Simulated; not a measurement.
# F4Cl4Au4, a composed functional: a self-consistent calculation at fixed positions

Program: an electronic-structure code (development build), plane waves with its own PAW datasets. The cell is a known structure type with other elements put in, then strained and with its atoms displaced. It was generated, and needn't be a real material.

## Input

Lengths are in Å, energies in eV and positions fractional. Keys for the starting density, mixing and convergence are left out.

```yaml
crystal:
  lattice:
    - [5.940665, 0.156444, 0.13291]
    - [0.111472, 4.336909, 0.137248]
    - [0.219911, 0.318704, 9.889384]
  atoms:
    - { symbol: F, position: [0.397113, 0.280336, 0.529623] }
    - { symbol: F, position: [0.105327, 0.739099, 0.992056] }
    - { symbol: F, position: [0.920647, 0.192127, 0.98791] }
    - { symbol: F, position: [0.578815, 0.692963, 0.48815] }
    - { symbol: Cl, position: [0.364266, 0.259868, 0.876638] }
    - { symbol: Cl, position: [0.098491, 0.787867, 0.360319] }
    - { symbol: Cl, position: [0.898407, 0.241002, 0.634425] }
    - { symbol: Cl, position: [0.622284, 0.759833, 0.129733] }
    - { symbol: Au, position: [0.216795, 0.261622, 0.082455] }
    - { symbol: Au, position: [0.290151, 0.777719, 0.57648] }
    - { symbol: Au, position: [0.7169, 0.246255, 0.415325] }
    - { symbol: Au, position: [0.786348, 0.756575, 0.910895] }
kpoints:
  mp_grid: { grid: [3, 4, 2], shift: [0.5, 0.5, 0.0] }
magnetization:
  spin_polarized: false
scf:
  occupations: { method: fermi_dirac }
  lower_state_search: "off"
hamiltonian:
  pseudopotentials: { kind: paw }
  xc: { exchange: { b88: 0.89, slater: 0.11 }, correlation: vwn5 }
basis:
  ecutwfc: 420
```

## Result

- Free energy: -60588.8254 eV per cell, -5049.0688 eV per atom (its zero depends on the PAW datasets)
- Energy extrapolated to zero smearing: -60588.5855 eV per cell
- Valence electrons: 132
- k-points at the start of the run: 12
- Spin: not polarised

Electrons near each atom are the smooth valence density's integral over a sphere (radii in Å: F 0.96, Cl 1.28, Au 1.40). The spheres may overlap, only waves up to 11 Å⁻¹ are summed, and the values aren't ionic charges.

| Atom | Electrons |
|---|---|
| F 1 | 6.67 |
| F 2 | 6.67 |
| F 3 | 6.68 |
| F 4 | 6.74 |
| Cl 5 | 6.26 |
| Cl 6 | 6.13 |
| Cl 7 | 6.12 |
| Cl 8 | 6.16 |
| Au 9 | 17.71 |
| Au 10 | 17.71 |
| Au 11 | 17.55 |
| Au 12 | 17.60 |

Long-wave Fourier components of the smooth valence density, as its integral over the cell times exp(-iG·r), in electrons:

| h k l | d, Å | Re | Im |
|---|---|---|---|
| 0 0 1 | 9.868 | 0.18 | 1.13 |
| 1 0 0 | 5.931 | 1.03 | -1.83 |
| 1 0 1 | 5.181 | 23.2 | -0.27 |
| 1 0 -1 | 4.991 | 21.5 | -1.21 |
| 0 0 2 | 4.934 | 54.4 | 1.70 |
| 0 1 0 | 4.326 | 2.36 | -0.24 |
| 0 1 1 | 4.056 | -11.3 | 1.10 |
| 0 1 -1 | 3.875 | 13.6 | -0.46 |
| 1 0 2 | 3.874 | -37.8 | -0.33 |
| 1 0 -2 | 3.717 | 34.6 | -6.75 |
| 1 1 0 | 3.581 | 3.32 | -0.54 |
| 1 1 1 | 3.453 | -39.5 | 4.30 |
| 1 -1 0 | 3.415 | 5.49 | 1.39 |
| 0 1 2 | 3.358 | -3.76 | 0.21 |

This state isn't known to be the ground state.
